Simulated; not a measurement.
# Ag4Cd4, PBE0: a self-consistent calculation at fixed positions

Program: an electronic-structure code (development build), plane waves with its own PAW datasets. The cell is a known structure type with other elements put in, at an estimated volume, with no exact symmetry. It was generated, and needn't be a real material.

## Input

Lengths are in Å, energies in eV and positions fractional. Keys for the starting density, mixing and convergence are left out.

```yaml
crystal:
  lattice:
    - [3.21257237, 0.05961062, -3.36257991]
    - [0.0772067, 6.72447243, -0.04201353]
    - [3.40732382, 0.01759709, 3.55733137]
  atoms:
    - { symbol: Ag, position: [0.000814, 0.007347, 0.002444] }
    - { symbol: Ag, position: [0.993825, 0.496956, 0.017291] }
    - { symbol: Ag, position: [0.490195, 0.003891, 0.507115] }
    - { symbol: Ag, position: [0.496378, 0.482163, 0.510021] }
    - { symbol: Cd, position: [0.000474, 0.258734, 0.50101] }
    - { symbol: Cd, position: [0.996463, 0.750519, 0.51772] }
    - { symbol: Cd, position: [0.485812, 0.247993, 0.993049] }
    - { symbol: Cd, position: [0.486072, 0.763995, 0.988308] }
kpoints:
  mp_grid: { grid: [2, 2, 2], shift: [0, 0, 0] }
magnetization:
  spin_polarized: false
scf:
  occupations: { method: fermi_dirac }
hamiltonian:
  pseudopotentials: { kind: paw }
  xc: pbe0
basis:
  ecutwfc: 420
```

## Result

The hybrid ran on the mesh above. Its free energy and density were then corrected to a 4×3×4 mesh, by adding the change that a PBE run showed between the two meshes.

- Free energy: -63403.3915 eV per cell, -7925.4239 eV per atom (its zero depends on the PAW datasets)
- Valence electrons: 156
- k-points at the start of the run: 8
- Spin: not polarised

Electrons near each atom are the smooth valence density's integral over a sphere (radii in Å: Ag 1.40, Cd 1.40). The spheres may overlap, only waves up to 11 Å⁻¹ are summed, and the values aren't ionic charges.

| Atom | Electrons |
|---|---|
| Ag 1 | 18.09 |
| Ag 2 | 18.07 |
| Ag 3 | 18.08 |
| Ag 4 | 18.08 |
| Cd 5 | 18.77 |
| Cd 6 | 18.71 |
| Cd 7 | 18.76 |
| Cd 8 | 18.72 |

Long-wave Fourier components of the smooth valence density, as its integral over the cell times exp(-iG·r), in electrons:

| h k l | d, Å | Re | Im |
|---|---|---|---|
| 0 1 0 | 6.723 | 0.97 | -3.53 |
| 0 0 1 | 4.921 | -0.01 | 3.72 |
| 1 0 0 | 4.645 | 0.15 | -3.43 |
| 0 1 1 | 3.986 | 0.32 | 2.28 |
| 0 1 -1 | 3.955 | 4.37 | -0.19 |
| 1 1 0 | 3.868 | -2.90 | -0.23 |
| 1 -1 0 | 3.776 | -1.92 | -2.45 |
| 1 0 -1 | 3.455 | -3.29 | 1.97 |
| 0 2 0 | 3.361 | -3.29 | 5.49 |
| 1 0 1 | 3.305 | -2.87 | -4.33 |
| 1 1 -1 | 3.090 | 1.06 | -3.98 |
| 1 -1 -1 | 3.057 | -2.03 | 0.92 |
| 1 1 1 | 2.994 | -1.32 | -1.28 |
| 1 -1 1 | 2.939 | 0.25 | 3.49 |

This state isn't known to be the ground state.
